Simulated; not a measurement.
# Yb4Rh4Al4, PBE: a self-consistent calculation at fixed positions

Program: an electronic-structure code (development build), plane waves with its own PAW datasets. The cell is strained, with displaced atoms. It was generated, and needn't be a real material.

## Input

Lengths are in Å, energies in eV and positions fractional. Keys for the starting density, mixing and convergence are left out.

```yaml
crystal:
  lattice:
    - [6.631248, -0.005874, 0.056896]
    - [-0.003585, 4.244633, 0.020968]
    - [0.066422, 0.040111, 8.324775]
  atoms:
    - { symbol: Yb, position: [0.055955, 0.249775, 0.663805] }
    - { symbol: Yb, position: [0.450646, 0.768663, 0.187845] }
    - { symbol: Yb, position: [0.5415, 0.253707, 0.828327] }
    - { symbol: Yb, position: [0.964873, 0.737821, 0.338118] }
    - { symbol: Rh, position: [0.257406, 0.247844, 0.361987] }
    - { symbol: Rh, position: [0.234607, 0.746877, 0.876169] }
    - { symbol: Rh, position: [0.759959, 0.268386, 0.130969] }
    - { symbol: Rh, position: [0.731764, 0.727632, 0.606181] }
    - { symbol: Al, position: [0.142005, 0.254017, 0.054536] }
    - { symbol: Al, position: [0.334748, 0.727074, 0.561946] }
    - { symbol: Al, position: [0.652835, 0.268244, 0.443749] }
    - { symbol: Al, position: [0.866441, 0.777591, 0.942542] }
kpoints:
  mp_grid: { grid: [3, 4, 2], shift: [0.5, 0.5, 0.0] }
magnetization:
  spin_polarized: false
scf:
  occupations: { method: fermi_dirac }
  lower_state_search: "off"
hamiltonian:
  pseudopotentials: { kind: paw }
  xc: pbe
basis:
  ecutwfc: 420
```

## Result

- Free energy: -82950.1596 eV per cell, -6912.5133 eV per atom (its zero depends on the PAW datasets)
- Energy extrapolated to zero smearing: -82949.8744 eV per cell
- Valence electrons: 176
- k-points at the start of the run: 12
- Spin: not polarised

Electrons near each atom are the smooth valence density's integral over a sphere (radii in Å: Yb 1.40, Rh 1.40, Al 1.40). The spheres may overlap, only waves up to 11 Å⁻¹ are summed, and the values aren't ionic charges.

| Atom | Electrons |
|---|---|
| Yb 1 | 22.14 |
| Yb 2 | 22.12 |
| Yb 3 | 22.08 |
| Yb 4 | 22.18 |
| Rh 5 | 16.37 |
| Rh 6 | 16.36 |
| Rh 7 | 16.29 |
| Rh 8 | 16.35 |
| Al 9 | 2.16 |
| Al 10 | 2.15 |
| Al 11 | 2.20 |
| Al 12 | 2.09 |

Long-wave Fourier components of the smooth valence density, as its integral over the cell times exp(-iG·r), in electrons:

| h k l | d, Å | Re | Im |
|---|---|---|---|
| 0 0 1 | 8.324 | -4.86 | -3.53 |
| 1 0 0 | 6.631 | 0.38 | -3.99 |
| 1 0 1 | 5.229 | -29.9 | -1.07 |
| 1 0 -1 | 5.145 | -30.6 | -0.94 |
| 0 1 0 | 4.245 | -3.35 | -0.25 |
| 0 0 2 | 4.162 | -37.8 | 2.89 |
| 0 1 1 | 3.796 | 29.7 | -4.58 |
| 0 1 -1 | 3.766 | -25.9 | -1.68 |
| 1 -1 0 | 3.578 | -2.79 | -4.63 |
| 1 1 0 | 3.572 | -2.45 | -3.28 |
| 1 0 2 | 3.552 | 35.3 | 5.84 |
| 1 0 -2 | 3.499 | -23.3 | 6.54 |
| 2 0 0 | 3.315 | 11.3 | -4.81 |
| 1 1 1 | 3.303 | 36.6 | 4.89 |

This state isn't known to be the ground state.
